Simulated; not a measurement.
# Ho2Yb2Si2S8, revPBE: a self-consistent calculation at fixed positions

Program: an electronic-structure code (development build), plane waves with its own PAW datasets. The cell is a known structure type with other elements put in, at an estimated volume. It was generated, and needn't be a real material.

## Input

Lengths are in Å, energies in eV and positions fractional. Keys for the starting density, mixing and convergence are left out.

```yaml
crystal:
  lattice:
    - [6.211439, 0.0, 0.0]
    - [0.0, 6.448449, 0.0]
    - [-2.617046, 0.0, 8.012549]
  atoms:
    - { symbol: Ho, position: [0.2699, 0.1877, 0.0642] }
    - { symbol: Ho, position: [0.7301, 0.6877, 0.9358] }
    - { symbol: Yb, position: [0.23071, 0.16631, 0.54946] }
    - { symbol: Yb, position: [0.76929, 0.66631, 0.45054] }
    - { symbol: Si, position: [0.2179, 0.7034, 0.326] }
    - { symbol: Si, position: [0.7821, 0.2034, 0.674] }
    - { symbol: S, position: [0.0175, 0.4392, 0.2998] }
    - { symbol: S, position: [0.9825, 0.9392, 0.7002] }
    - { symbol: S, position: [0.9751, 0.9384, 0.2815] }
    - { symbol: S, position: [0.0249, 0.4384, 0.7185] }
    - { symbol: S, position: [0.5833, 0.2025, 0.8298] }
    - { symbol: S, position: [0.4167, 0.7025, 0.1702] }
    - { symbol: S, position: [0.4254, 0.7592, 0.569] }
    - { symbol: S, position: [0.5746, 0.2592, 0.431] }
kpoints:
  mp_grid: { grid: [3, 3, 3], shift: [0.5, 0.0, 0.0] }
magnetization:
  spin_polarized: false
scf:
  occupations: { method: fermi_dirac }
  lower_state_search: "off"
hamiltonian:
  pseudopotentials: { kind: paw }
  xc: revpbe
basis:
  ecutwfc: 420
```

## Result

- Free energy: -58788.2628 eV per cell, -4199.1616 eV per atom (its zero depends on the PAW datasets)
- Energy extrapolated to zero smearing: -58787.4826 eV per cell
- Valence electrons: 146
- k-points at the start of the run: 10
- Spin: not polarised

Electrons near each atom are the smooth valence density's integral over a sphere (radii in Å: Ho 1.40, Yb 1.40, Si 1.40, S 1.32). The spheres may overlap, only waves up to 11 Å⁻¹ are summed, and the values aren't ionic charges.

| Atom | Electrons |
|---|---|
| Ho 1 | 18.84 |
| Ho 2 | 18.84 |
| Yb 3 | 22.19 |
| Yb 4 | 22.19 |
| Si 5 | 4.45 |
| Si 6 | 4.45 |
| S 7 | 5.56 |
| S 8 | 5.56 |
| S 9 | 5.54 |
| S 10 | 5.54 |
| S 11 | 5.53 |
| S 12 | 5.53 |
| S 13 | 5.55 |
| S 14 | 5.55 |

Long-wave Fourier components of the smooth valence density, as its integral over the cell times exp(-iG·r), in electrons:

| h k l | d, Å | Re | Im |
|---|---|---|---|
| 0 0 1 | 8.012 | -20.3 | 0.00 |
| 1 0 0 | 5.904 | 3.96 | 0.00 |
| 1 0 -1 | 5.667 | -2.57 | 0.00 |
| 0 1 1 | 5.024 | 6.36 | 4.69 |
| 0 1 -1 | 5.024 | -6.36 | -4.69 |
| 1 1 0 | 4.355 | -53.1 | -27.8 |
| 1 -1 0 | 4.355 | 53.1 | -27.8 |
| 1 1 -1 | 4.257 | 0.48 | 7.39 |
| 1 -1 -1 | 4.257 | -0.48 | 7.39 |
| 1 0 1 | 4.175 | -15.2 | 0.00 |
| 0 0 2 | 4.006 | 38.1 | 0.00 |
| 1 0 -2 | 3.930 | 33.9 | 0.00 |
| 1 1 1 | 3.504 | 2.48 | 6.12 |
| 1 -1 1 | 3.504 | -2.48 | 6.12 |

This state isn't known to be the ground state.
